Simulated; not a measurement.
# Te6Mo6Ag, PBE: a self-consistent calculation at fixed positions

Program: an electronic-structure code (development build), plane waves with its own PAW datasets. The cell is disordered. It was generated, and needn't be a real material.

## Input

Lengths are in Å, energies in eV and positions fractional. Keys for the starting density, mixing and convergence are left out.

```yaml
crystal:
  lattice:
    - [6.854382, -0.337005, 1.017222]
    - [1.034399, 7.073692, 0.581076]
    - [1.219528, 0.417288, 7.586024]
  atoms:
    - { symbol: Te, position: [0.300839, 0.456178, 0.349631] }
    - { symbol: Te, position: [0.993911, 0.567938, 0.683451] }
    - { symbol: Mo, position: [0.400256, 0.753519, 0.535178] }
    - { symbol: Mo, position: [0.850904, 0.177335, 0.733548] }
    - { symbol: Ag, position: [0.118964, 0.102211, 0.353839] }
    - { symbol: Mo, position: [0.405964, 0.97735, 0.996719] }
    - { symbol: Mo, position: [0.658025, 0.215875, 0.15035] }
    - { symbol: Te, position: [0.065689, 0.839416, 0.893648] }
    - { symbol: Te, position: [0.476948, 0.447613, 0.83381] }
    - { symbol: Te, position: [0.055879, 0.404105, 0.055123] }
    - { symbol: Te, position: [0.681921, 0.650329, 0.097125] }
    - { symbol: Mo, position: [0.95906, 0.738318, 0.307119] }
    - { symbol: Mo, position: [0.486177, 0.154123, 0.582453] }
kpoints:
  mp_grid: { grid: [3, 3, 3], shift: [0.0, 0.0, 0.5] }
magnetization:
  spin_polarized: false
scf:
  occupations: { method: fermi_dirac }
  lower_state_search: "off"
hamiltonian:
  pseudopotentials: { kind: paw }
  xc: pbe
basis:
  ecutwfc: 420
```

## Result

- Free energy: -79187.6268 eV per cell, -6091.3559 eV per atom (its zero depends on the PAW datasets)
- Energy extrapolated to zero smearing: -79187.2760 eV per cell
- Valence electrons: 199
- k-points at the start of the run: 14
- Spin: not polarised

Electrons near each atom are the smooth valence density's integral over a sphere (radii in Å: Te 1.40, Mo 1.40, Ag 1.40). The spheres may overlap, only waves up to 11 Å⁻¹ are summed, and the values aren't ionic charges.

| Atom | Electrons |
|---|---|
| Te 1 | 14.07 |
| Te 2 | 14.09 |
| Mo 3 | 12.13 |
| Mo 4 | 12.16 |
| Ag 5 | 17.93 |
| Mo 6 | 12.11 |
| Mo 7 | 12.16 |
| Te 8 | 14.07 |
| Te 9 | 14.02 |
| Te 10 | 14.07 |
| Te 11 | 14.05 |
| Mo 12 | 12.16 |
| Mo 13 | 12.12 |

Long-wave Fourier components of the smooth valence density, as its integral over the cell times exp(-iG·r), in electrons:

| h k l | d, Å | Re | Im |
|---|---|---|---|
| 0 0 1 | 7.280 | 9.86 | -4.47 |
| 0 1 0 | 7.070 | -11.8 | -4.48 |
| 1 0 0 | 6.608 | 8.82 | -16.0 |
| 1 0 1 | 5.789 | -4.95 | 13.8 |
| 0 1 1 | 5.441 | -8.01 | 1.15 |
| 1 1 0 | 4.988 | 0.96 | 8.84 |
| 1 1 1 | 4.878 | -11.3 | 8.07 |
| 0 1 -1 | 4.769 | -4.62 | 5.66 |
| 1 -1 0 | 4.682 | -3.69 | -14.1 |
| 1 0 -1 | 4.315 | 6.40 | 22.6 |
| 1 -1 1 | 4.165 | 1.14 | -32.6 |
| 1 -1 -1 | 3.744 | -6.88 | 12.5 |
| 1 0 2 | 3.664 | 12.2 | 1.20 |
| 0 0 2 | 3.640 | -1.88 | 3.00 |

This state isn't known to be the ground state.
